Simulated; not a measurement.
# La2Ge4Si2Li, PBE: a self-consistent calculation at fixed positions

Program: an electronic-structure code (development build), plane waves with its own PAW datasets. The cell is strained, with displaced atoms. It was generated, and needn't be a real material.

## Input

Lengths are in Å, energies in eV and positions fractional. Keys for the starting density, mixing and convergence are left out.

```yaml
crystal:
  lattice:
    - [4.126127, 0.049329, -0.032714]
    - [1.93774, -10.261041, -0.111022]
    - [0.034483, -0.039276, -4.2636]
  atoms:
    - { symbol: La, position: [0.122459, 0.677994, 0.97181] }
    - { symbol: La, position: [0.902496, 0.316813, 0.058902] }
    - { symbol: Ge, position: [0.038508, 0.895849, 0.443506] }
    - { symbol: Ge, position: [0.914249, 0.104632, 0.489487] }
    - { symbol: Ge, position: [0.414591, 0.119889, 0.040712] }
    - { symbol: Ge, position: [0.519487, 0.888491, 0.9847] }
    - { symbol: Si, position: [0.28041, 0.444806, 0.528867] }
    - { symbol: Si, position: [0.732764, 0.572826, 0.48263] }
    - { symbol: Li, position: [0.030875, 0.005022, 0.008115] }
kpoints:
  mp_grid: { grid: [5, 2, 4], shift: [0.0, 0.5, 0.0] }
magnetization:
  spin_polarized: false
scf:
  occupations: { method: fermi_dirac }
  lower_state_search: "off"
hamiltonian:
  pseudopotentials: { kind: paw }
  xc: pbe
basis:
  ecutwfc: 420
```

## Result

- Free energy: -31157.4250 eV per cell, -3461.9361 eV per atom (its zero depends on the PAW datasets)
- Energy extrapolated to zero smearing: -31157.3712 eV per cell
- Valence electrons: 89
- k-points at the start of the run: 20
- Spin: not polarised

Electrons near each atom are the smooth valence density's integral over a sphere (radii in Å: La 1.40, Ge 1.40, Si 1.40, Li 1.40). The spheres may overlap, only waves up to 11 Å⁻¹ are summed, and the values aren't ionic charges.

| Atom | Electrons |
|---|---|
| La 1 | 8.32 |
| La 2 | 8.34 |
| Ge 3 | 13.22 |
| Ge 4 | 13.27 |
| Ge 5 | 13.15 |
| Ge 6 | 13.09 |
| Si 7 | 3.31 |
| Si 8 | 3.33 |
| Li 9 | 4.16 |

Long-wave Fourier components of the smooth valence density, as its integral over the cell times exp(-iG·r), in electrons:

| h k l | d, Å | Re | Im |
|---|---|---|---|
| 0 1 0 | 10.282 | 29.3 | -0.42 |
| 0 2 0 | 5.141 | 5.32 | -1.06 |
| 0 0 1 | 4.263 | 10.7 | -7.68 |
| 1 0 0 | 4.063 | 10.8 | -2.48 |
| 1 1 0 | 4.025 | 5.24 | -1.15 |
| 0 1 1 | 3.964 | -3.20 | -4.58 |
| 0 1 -1 | 3.912 | 3.63 | 4.83 |
| 1 -1 0 | 3.573 | -5.05 | -0.27 |
| 1 2 0 | 3.497 | -2.29 | 0.02 |
| 0 3 0 | 3.427 | -9.57 | 1.43 |
| 0 2 1 | 3.312 | -7.44 | 0.01 |
| 0 2 -1 | 3.252 | -8.91 | 0.96 |
| 1 0 1 | 2.960 | -26.8 | -10.8 |
| 1 1 1 | 2.956 | -30.6 | -8.42 |

This state isn't known to be the ground state.
